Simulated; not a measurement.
# KAlS2O8, a composed functional: a self-consistent calculation at fixed positions

Program: an electronic-structure code (development build), plane waves with its own PAW datasets. The cell is strained, with displaced atoms. It was generated, and needn't be a real material.

## Input

Lengths are in Å, energies in eV and positions fractional. Keys for the starting density, mixing and convergence are left out.

```yaml
crystal:
  lattice:
    - [4.818653, 0.031466, 0.009221]
    - [-2.382076, 4.040504, 0.062534]
    - [0.015597, 0.131142, 8.206893]
  atoms:
    - { symbol: K, position: [0.001292, 0.000994, 0.998739] }
    - { symbol: Al, position: [0.990736, 0.999164, 0.499794] }
    - { symbol: S, position: [0.325425, 0.667666, 0.216193] }
    - { symbol: S, position: [0.674103, 0.332963, 0.778063] }
    - { symbol: O, position: [0.329103, 0.657958, 0.015731] }
    - { symbol: O, position: [0.663018, 0.336327, 0.983745] }
    - { symbol: O, position: [0.32309, 0.339684, 0.314126] }
    - { symbol: O, position: [0.665766, 0.994391, 0.31192] }
    - { symbol: O, position: [0.012752, 0.669503, 0.312826] }
    - { symbol: O, position: [0.333905, 0.323565, 0.686742] }
    - { symbol: O, position: [0.975857, 0.657131, 0.681079] }
    - { symbol: O, position: [0.682361, 0.024605, 0.683764] }
kpoints:
  mp_grid: { grid: [4, 5, 3], shift: [0.5, 0.0, 0.0] }
magnetization:
  spin_polarized: false
scf:
  occupations: { method: fermi_dirac }
  lower_state_search: "off"
hamiltonian:
  pseudopotentials: { kind: paw }
  xc:
    exchange: { pbe: { weight: 1.0, kappa: 1.193, mu: 0.2552 } }
    correlation: { pbe: { weight: 1.0, beta: 0.0471 } }
basis:
  ecutwfc: 420
```

## Result

- Free energy: -8503.4165 eV per cell, -708.6180 eV per atom (its zero depends on the PAW datasets)
- Energy extrapolated to zero smearing: -8503.4163 eV per cell
- Valence electrons: 72
- k-points at the start of the run: 30
- Spin: not polarised

Electrons near each atom are the smooth valence density's integral over a sphere (radii in Å: K 1.40, Al 1.40, S 1.32, O 0.95). The spheres may overlap, only waves up to 11 Å⁻¹ are summed, and the values aren't ionic charges.

| Atom | Electrons |
|---|---|
| K 1 | 7.90 |
| Al 2 | 1.70 |
| S 3 | 6.69 |
| S 4 | 6.78 |
| O 5 | 5.63 |
| O 6 | 5.58 |
| O 7 | 5.63 |
| O 8 | 5.57 |
| O 9 | 5.62 |
| O 10 | 5.57 |
| O 11 | 5.69 |
| O 12 | 5.67 |

Long-wave Fourier components of the smooth valence density, as the integral over the cell of the density times exp(-iG·r), in electrons:

| h k l | d, Å | Re | Im |
|---|---|---|---|
| 0 0 1 | 8.204 | 5.68 | -0.03 |
| 1 0 0 | 4.166 | -0.36 | 0.29 |
| 1 -1 0 | 4.119 | -1.23 | 0.07 |
| 0 0 2 | 4.102 | -10.4 | -0.51 |
| 0 1 0 | 4.054 | -1.71 | -0.92 |
| 1 0 1 | 3.745 | -7.91 | -0.46 |
| 1 -1 -1 | 3.701 | -6.95 | -0.36 |
| 1 0 -1 | 3.686 | 6.95 | -0.54 |
| 0 1 1 | 3.683 | 6.87 | 0.22 |
| 1 -1 1 | 3.661 | 7.17 | 0.50 |
| 0 1 -1 | 3.589 | -7.37 | 0.11 |
| 1 0 2 | 2.952 | 0.72 | -0.55 |
| 0 1 2 | 2.932 | 4.79 | 0.60 |
| 1 -1 -2 | 2.926 | 1.21 | -0.33 |

This state isn't known to be the ground state.
